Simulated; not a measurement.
# Ge2, a composed functional: a self-consistent calculation at fixed positions

Program: an electronic-structure code (development build), plane waves with its own PAW datasets. The system is an isolated atom, molecule or cluster in a periodic box.

## Input

Lengths are in Å, energies in eV and positions fractional. Keys for the starting density, mixing and convergence are left out.

```yaml
crystal:
  lattice:
    - [9.367005, 0.0, 0.0]
    - [0.0, 14.263123, 0.0]
    - [0.0, 0.0, 10.667467]
  atoms:
    - { symbol: Ge, position: [0.79647, 0.72747, 0.680615] }
    - { symbol: Ge, position: [0.709321, 0.503455, 0.657422] }
kpoints:
  mp_grid: { grid: [1, 1, 1], shift: [0.0, 0.0, 0.0] }
magnetization:
  spin_polarized: false
scf:
  occupations: { method: gaussian, width: 0.0111 }
  lower_state_search: "off"
hamiltonian:
  pseudopotentials: { kind: paw }
  xc: { exchange: slater, correlation: pbe }
basis:
  ecutwfc: 420
```

## Result

- Free energy: -8350.7952 eV per cell, -4175.3976 eV per atom (its zero depends on the PAW datasets)
- Energy extrapolated to zero smearing: -8350.7889 eV per cell
- Valence electrons: 28
- k-points at the start of the run: 1
- Spin: not polarised

Electrons near each atom are the smooth valence density's integral over a sphere (radii in Å: Ge 1.40). The spheres may overlap, only waves up to 11 Å⁻¹ are summed, and the values aren't ionic charges.

| Atom | Electrons |
|---|---|
| Ge 1 | 12.30 |
| Ge 2 | 12.30 |

Long-wave Fourier components of the smooth valence density, as its integral over the cell times exp(-iG·r), in electrons:

| h k l | d, Å | Re | Im |
|---|---|---|---|
| 0 1 0 | 14.263 | -15.6 | 13.9 |
| 0 0 1 | 10.668 | -13.1 | 23.4 |
| 1 0 0 | 9.367 | 0.47 | 25.6 |
| 0 1 1 | 8.543 | -4.04 | -18.4 |
| 0 1 -1 | 8.543 | 20.1 | 7.03 |
| 1 1 0 | 7.830 | -9.88 | -10.7 |
| 1 -1 0 | 7.830 | 15.4 | -18.0 |
| 0 2 0 | 7.132 | 0.52 | -4.28 |
| 1 0 1 | 7.039 | -21.3 | -11.4 |
| 1 0 -1 | 7.039 | 21.7 | -12.6 |
| 1 1 1 | 6.312 | 12.2 | -2.91 |
| 1 1 -1 | 6.312 | -4.87 | 14.8 |
| 1 -1 1 | 6.312 | 8.18 | 22.1 |
| 1 -1 -1 | 6.312 | -21.6 | -4.35 |

This state isn't known to be the ground state.
